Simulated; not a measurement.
# Eu2Ag2S2F2, PBE +U: a self-consistent calculation at fixed positions

Program: an electronic-structure code (development build), plane waves with its own PAW datasets. The cell is a known structure type with other elements put in, at an estimated volume. It was generated, and needn't be a real material.

## Input

Lengths are in Å, energies in eV and positions fractional. Keys for the starting density, mixing and convergence are left out.

```yaml
crystal:
  lattice:
    - [4.07374214, 0.0, 0.0]
    - [0.0, 4.07374214, 0.0]
    - [0.0, 0.0, 9.03960956]
  atoms:
    - { symbol: Eu, position: [0.25, 0.25, 0.34758], spin: 7.0 }
    - { symbol: Eu, position: [0.75, 0.75, 0.65242], spin: -7.0 }
    - { symbol: Ag, position: [0.75, 0.25, 0.0] }
    - { symbol: Ag, position: [0.25, 0.75, 0.0] }
    - { symbol: S, position: [0.75, 0.75, 0.1968] }
    - { symbol: S, position: [0.25, 0.25, 0.8032] }
    - { symbol: F, position: [0.75, 0.25, 0.5] }
    - { symbol: F, position: [0.25, 0.75, 0.5] }
kpoints:
  mp_grid: { grid: [5, 5, 2], shift: [0.0, 0.0, 0.5] }
magnetization:
  spin_polarized: true
scf:
  occupations: { method: fermi_dirac }
hamiltonian:
  pseudopotentials: { kind: paw }
  xc: pbe
  hubbard: { projectors: atomic, sites: [{ species: Eu, l: f, u_eff: 5.75 }] }
basis:
  ecutwfc: 420
```

## Result

- Free energy: -36144.6219 eV per cell, -4518.0777 eV per atom (its zero depends on the PAW datasets)
- Energy extrapolated to zero smearing: -36144.6214 eV per cell
- Valence electrons: 98
- k-points at the start of the run: 6
- Spin: collinear
- Total spin moment of the cell: about 0.0 μB

Electrons near each atom are the smooth valence density's integral over a sphere (radii in Å: Eu 1.40, Ag 1.40, S 1.32, F 0.96). The spheres may overlap, only waves up to 11 Å⁻¹ are summed, and the values aren't ionic charges. The spin moments are the program's own, from other spheres that don't overlap.

| Atom | Electrons | Spin moment, μB |
|---|---|---|
| Eu 1 | 14.85 | 6.74 |
| Eu 2 | 14.85 | -6.74 |
| Ag 3 | 18.05 | 0.00 |
| Ag 4 | 18.05 | 0.00 |
| S 5 | 5.30 | -0.02 |
| S 6 | 5.30 | 0.02 |
| F 7 | 6.74 | 0.00 |
| F 8 | 6.74 | 0.00 |

Long-wave Fourier components of the smooth valence density, as its integral over the cell times exp(-iG·r), in electrons:

| h k l | d, Å | Re | Im |
|---|---|---|---|
| 0 0 1 | 9.040 | 8.01 | 0.00 |
| 0 0 2 | 4.520 | 28.5 | 0.00 |
| 0 1 1 | 3.714 | -12.0 | 0.00 |
| 0 1 -1 | 3.714 | 12.0 | 0.00 |
| 1 0 1 | 3.714 | -12.0 | 0.00 |
| 1 0 -1 | 3.714 | 12.0 | 0.00 |
| 0 1 2 | 3.026 | 22.0 | 0.00 |
| 0 1 -2 | 3.026 | -22.0 | 0.00 |
| 1 0 2 | 3.026 | 22.0 | 0.00 |
| 1 0 -2 | 3.026 | -22.0 | 0.00 |
| 0 0 3 | 3.013 | 28.9 | 0.00 |
| 1 1 0 | 2.881 | 11.5 | 0.00 |
| 1 -1 0 | 2.881 | -11.5 | 0.00 |
| 1 1 1 | 2.745 | 22.2 | 0.00 |

This state isn't known to be the ground state.
